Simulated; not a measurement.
# S16Cr10K2, a composed functional: a self-consistent calculation at fixed positions

Program: an electronic-structure code (development build), plane waves with its own PAW datasets. The cell is strained, with displaced atoms. It was generated, and needn't be a real material.

## Input

Lengths are in Å, energies in eV and positions fractional. Keys for the starting density, mixing and convergence are left out.

```yaml
crystal:
  lattice:
    - [-0.121086, 6.910541, 0.081608]
    - [9.203119, -1.883937, 0.011573]
    - [2.203425, 3.317873, -8.64483]
  atoms:
    - { symbol: S, position: [0.465363, 0.180807, 0.172771] }
    - { symbol: S, position: [0.955968, 0.173441, 0.173649] }
    - { symbol: S, position: [0.042717, 0.826723, 0.823349] }
    - { symbol: S, position: [0.543641, 0.82845, 0.822252] }
    - { symbol: S, position: [0.188171, 0.473584, 0.842891] }
    - { symbol: S, position: [0.690974, 0.481288, 0.850438] }
    - { symbol: S, position: [0.295483, 0.520953, 0.160101] }
    - { symbol: S, position: [0.792075, 0.518327, 0.165132] }
    - { symbol: Cr, position: [0.002, 0.001063, 0.995811], spin: -3.0 }
    - { symbol: Cr, position: [0.507715, 0.002124, 0.003974], spin: 3.0 }
    - { symbol: Cr, position: [0.177318, 0.678841, 0.982341], spin: -3.0 }
    - { symbol: Cr, position: [0.665508, 0.680297, 0.986416], spin: -3.0 }
    - { symbol: Cr, position: [0.31539, 0.313758, 0.024515], spin: -3.0 }
    - { symbol: Cr, position: [0.820652, 0.305827, 0.023013], spin: 3.0 }
    - { symbol: Cr, position: [0.473315, 0.592214, 0.337589], spin: -3.0 }
    - { symbol: Cr, position: [0.972695, 0.586805, 0.33769], spin: -3.0 }
    - { symbol: Cr, position: [0.025504, 0.402821, 0.663125], spin: -3.0 }
    - { symbol: Cr, position: [0.525539, 0.408413, 0.659227], spin: 3.0 }
    - { symbol: S, position: [0.369888, 0.157809, 0.843032] }
    - { symbol: S, position: [0.875568, 0.158351, 0.838749] }
    - { symbol: S, position: [0.13315, 0.846523, 0.157698] }
    - { symbol: S, position: [0.645124, 0.850109, 0.156437] }
    - { symbol: S, position: [0.339043, 0.32943, 0.507579] }
    - { symbol: S, position: [0.821934, 0.329331, 0.509777] }
    - { symbol: S, position: [0.163744, 0.661224, 0.490729] }
    - { symbol: S, position: [0.664821, 0.661824, 0.496045] }
    - { symbol: K, position: [0.001542, 0.003643, 0.496699] }
    - { symbol: K, position: [0.508497, 0.001199, 0.499866] }
kpoints:
  mp_grid: { grid: [3, 2, 2], shift: [0.5, 0.0, 0.0] }
magnetization:
  spin_polarized: true
scf:
  occupations: { method: fermi_dirac, width: 0.023 }
hamiltonian:
  pseudopotentials: { kind: paw }
  xc: { exchange: rpw86, correlation: lyp }
basis:
  ecutwfc: 420
```

## Result

- Free energy: -51830.9801 eV per cell, -1851.1064 eV per atom (its zero depends on the PAW datasets)
- Energy extrapolated to zero smearing: -51830.9801 eV per cell
- Valence electrons: 254
- k-points at the start of the run: 8
- Spin: collinear

Electrons near each atom are the smooth valence density's integral over a sphere (radii in Å: S 1.32, Cr 1.40, K 1.40). The spheres may overlap, only waves up to 11 Å⁻¹ are summed, and the values aren't ionic charges. The spin moments are the program's own, from other spheres that don't overlap.

| Atom | Electrons | Spin moment, μB |
|---|---|---|
| S 1 | 5.43 | -0.01 |
| S 2 | 5.44 | 0.01 |
| S 3 | 5.34 | 0.05 |
| S 4 | 5.35 | 0.01 |
| S 5 | 5.43 | 0.01 |
| S 6 | 5.40 | 0.01 |
| S 7 | 5.46 | 0.01 |
| S 8 | 5.42 | -0.01 |
| Cr 9 | 13.28 | -2.57 |
| Cr 10 | 13.19 | 2.53 |
| Cr 11 | 13.20 | -2.67 |
| Cr 12 | 13.25 | -2.62 |
| Cr 13 | 13.29 | -2.48 |
| Cr 14 | 13.37 | 2.35 |
| Cr 15 | 13.21 | -2.63 |
| Cr 16 | 13.24 | -2.59 |
| Cr 17 | 13.21 | -2.58 |
| Cr 18 | 13.26 | 2.40 |
| S 19 | 5.44 | -0.01 |
| S 20 | 5.49 | -0.01 |
| S 21 | 5.41 | 0.03 |
| S 22 | 5.46 | 0.01 |
| S 23 | 5.36 | 0.03 |
| S 24 | 5.37 | 0.02 |
| S 25 | 5.37 | 0.05 |
| S 26 | 5.36 | 0.02 |
| K 27 | 7.80 | 0.00 |
| K 28 | 7.80 | 0.00 |

Long-wave Fourier components of the smooth valence density, as its integral over the cell times exp(-iG·r), in electrons:

| h k l | d, Å | Re | Im |
|---|---|---|---|
| 0 1 0 | 8.882 | -32.8 | -2.77 |
| 0 0 1 | 8.692 | 46.4 | -1.59 |
| 0 1 1 | 7.164 | 41.3 | 0.70 |
| 1 0 1 | 6.340 | 0.99 | 0.19 |
| 1 0 0 | 6.237 | -0.54 | 1.00 |
| 1 -1 0 | 5.984 | 0.54 | 2.88 |
| 0 1 -1 | 5.560 | 3.51 | -1.20 |
| 1 -1 1 | 5.461 | -0.24 | 2.63 |
| 1 1 1 | 4.904 | 0.99 | 0.36 |
| 1 -1 -1 | 4.527 | 0.54 | 1.51 |
| 1 1 0 | 4.525 | 1.25 | 0.24 |
| 1 0 2 | 4.449 | -0.69 | 2.38 |
| 0 2 0 | 4.441 | 14.7 | -2.03 |
| 0 2 1 | 4.425 | -55.9 | -2.57 |

A later search on this cell and these settings reached a state 10 meV per atom lower, so the state above isn't the ground state.
